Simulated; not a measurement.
# Ga2O2Li2, PBE: a self-consistent calculation at fixed positions

Program: an electronic-structure code (development build), plane waves with its own PAW datasets. The cell is a known structure type with other elements put in, then strained and with its atoms displaced. It was generated, and needn't be a real material.

## Input

Lengths are in Å, energies in eV and positions fractional. Keys for the starting density, mixing and convergence are left out.

```yaml
crystal:
  lattice:
    - [3.804884, -0.094977, -0.008064]
    - [-1.984695, 3.269181, -0.03898]
    - [-0.013102, -0.080691, 6.356083]
  atoms:
    - { symbol: Ga, position: [0.336727, 0.656393, 0.06779] }
    - { symbol: Ga, position: [0.656793, 0.326494, 0.548814] }
    - { symbol: O, position: [0.350789, 0.679064, 0.447226] }
    - { symbol: O, position: [0.662215, 0.323274, 0.946792] }
    - { symbol: Li, position: [0.010419, 0.004831, 0.253033] }
    - { symbol: Li, position: [0.002799, 0.013651, 0.748289] }
kpoints:
  mp_grid: { grid: [6, 6, 3], shift: [0.0, 0.0, 0.0] }
magnetization:
  spin_polarized: false
scf:
  occupations: { method: fermi_dirac }
  lower_state_search: "off"
hamiltonian:
  pseudopotentials: { kind: paw }
  xc: pbe
basis:
  ecutwfc: 420
```

## Result

- Free energy: -9108.9198 eV per cell, -1518.1533 eV per atom (its zero depends on the PAW datasets)
- Energy extrapolated to zero smearing: -9108.9171 eV per cell
- Valence electrons: 44
- k-points at the start of the run: 56
- Spin: not polarised

Electrons near each atom are the smooth valence density's integral over a sphere (radii in Å: Ga 1.40, O 0.95, Li 1.40). The spheres may overlap, only waves up to 11 Å⁻¹ are summed, and the values aren't ionic charges.

| Atom | Electrons |
|---|---|
| Ga 1 | 11.92 |
| Ga 2 | 11.95 |
| O 3 | 5.50 |
| O 4 | 5.47 |
| Li 5 | 2.81 |
| Li 6 | 2.76 |

Long-wave Fourier components of the smooth valence density, as its integral over the cell times exp(-iG·r), in electrons:

| h k l | d, Å | Re | Im |
|---|---|---|---|
| 0 0 1 | 6.354 | -0.56 | -1.28 |
| 1 -1 0 | 3.348 | -9.57 | 0.50 |
| 0 1 0 | 3.218 | -9.91 | -0.71 |
| 1 0 0 | 3.203 | -11.5 | -0.13 |
| 0 0 2 | 3.177 | 17.2 | -6.76 |
| 1 -1 1 | 2.973 | 8.54 | 7.88 |
| 1 -1 -1 | 2.951 | -7.75 | 7.53 |
| 0 1 -1 | 2.901 | -8.81 | 6.03 |
| 1 0 -1 | 2.880 | 8.55 | -7.60 |
| 0 1 1 | 2.841 | 7.39 | 7.48 |
| 1 0 1 | 2.840 | -7.08 | -6.54 |
| 1 -1 2 | 2.315 | -9.87 | 1.59 |
| 1 -1 -2 | 2.294 | -12.4 | -3.33 |
| 0 1 -2 | 2.291 | -12.2 | -4.59 |

This state isn't known to be the ground state.
